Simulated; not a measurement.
# LiNi3B, PBE +U with spin-orbit coupling: a self-consistent calculation at fixed positions

Program: an electronic-structure code (development build), plane waves with its own PAW datasets. The cell is a known structure type with other elements put in, then strained and with its atoms displaced. It was generated, and needn't be a real material.

## Input

Lengths are in Å, energies in eV and positions fractional. Keys for the starting density, mixing and convergence are left out.

```yaml
crystal:
  lattice:
    - [3.571386, 0.003649, 0.000441]
    - [0.003649, 3.57843, -0.000771]
    - [0.000441, -0.000771, 3.571266]
  atoms:
    - { symbol: Li, position: [0.992536, 0.99378, 0.982848] }
    - { symbol: Ni, position: [0.009764, 0.496492, 0.502249], spin: 2, spin_axis: [0.00012, -0.00022, 1.0] }
    - { symbol: Ni, position: [0.502106, 0.00135, 0.502386], spin: -2, spin_axis: [0.00012, -0.00022, 1.0] }
    - { symbol: Ni, position: [0.493685, 0.494968, 0.998497], spin: 2, spin_axis: [0.00012, -0.00022, 1.0] }
    - { symbol: B, position: [0.503863, 0.500439, 0.497341] }
kpoints:
  mp_grid: { grid: [5, 5, 5], shift: [0.0, 0.0, 0.0] }
magnetization:
  noncollinear: true
  spin_orbit: true
scf:
  occupations: { method: methfessel_paxton, width: 0.0109 }
hamiltonian:
  pseudopotentials: { kind: paw_fr }
  xc: pbe
  hubbard:
    projectors: all-electron-ortho-atomic
    sites: [{ species: Ni, l: d, u_eff: 5.0 }]
basis:
  ecutwfc: 420
```

## Result

- Free energy: -17873.5188 eV per cell, -3574.7038 eV per atom (its zero depends on the PAW datasets)
- Energy extrapolated to zero smearing: -17873.5188 eV per cell
- Valence electrons: 60
- k-points at the start of the run: 125
- Spin: spinor wavefunctions
- Total spin moment of the cell: about (0.0, 0.0, 0.0) μB

Electrons near each atom are the smooth valence density's integral over a sphere (radii in Å: Li 1.40, Ni 1.38, B 1.15). The spheres may overlap, only waves up to 11 Å⁻¹ are summed, and the values aren't ionic charges. The spin moments are the program's own, under a smooth weight round each atom that overlaps its neighbours', so an atom can show some of a neighbour's spin and they needn't add up to the total.

| Atom | Electrons | Spin moment (x, y, z), μB |
|---|---|---|
| Li 1 | 3.35 | 0.00, 0.00, 0.00 |
| Ni 2 | 18.60 | 0.00, 0.00, 0.01 |
| Ni 3 | 18.59 | 0.00, 0.00, 0.01 |
| Ni 4 | 18.60 | 0.00, 0.00, 0.01 |
| B 5 | 4.70 | 0.00, 0.00, 0.00 |

Eigenvalues of the Hubbard occupation matrices (spin and orbital together):

- Ni 2 3d: 0.84 0.84 0.85 0.85 0.89 0.89 0.94 0.94 0.97 0.98
- Ni 3 3d: 0.84 0.84 0.85 0.85 0.89 0.90 0.94 0.94 0.97 0.98
- Ni 4 3d: 0.84 0.84 0.85 0.85 0.89 0.89 0.94 0.94 0.97 0.97

Long-wave Fourier components of the smooth valence density, as its integral over the cell times exp(-iG·r), in electrons:

| h k l | d, Å | Re | Im |
|---|---|---|---|
| 0 1 0 | 3.578 | -14.4 | -0.83 |
| 1 0 0 | 3.571 | -14.4 | -1.16 |
| 0 0 1 | 3.571 | -14.4 | 0.77 |
| 1 1 0 | 2.530 | -9.73 | 1.78 |
| 0 1 -1 | 2.528 | -9.71 | -0.04 |
| 0 1 1 | 2.527 | -9.71 | 0.15 |
| 1 0 1 | 2.526 | -9.68 | 0.24 |
| 1 -1 0 | 2.525 | -9.66 | 1.19 |
| 1 0 -1 | 2.525 | -9.68 | 0.09 |
| 1 1 -1 | 2.065 | 33.2 | 0.30 |
| 1 1 1 | 2.064 | 33.1 | 0.18 |
| 1 -1 1 | 2.062 | 33.1 | -0.90 |
| 1 -1 -1 | 2.061 | 33.2 | -0.78 |
| 0 2 0 | 1.789 | 30.2 | 0.96 |

This state isn't known to be the ground state.
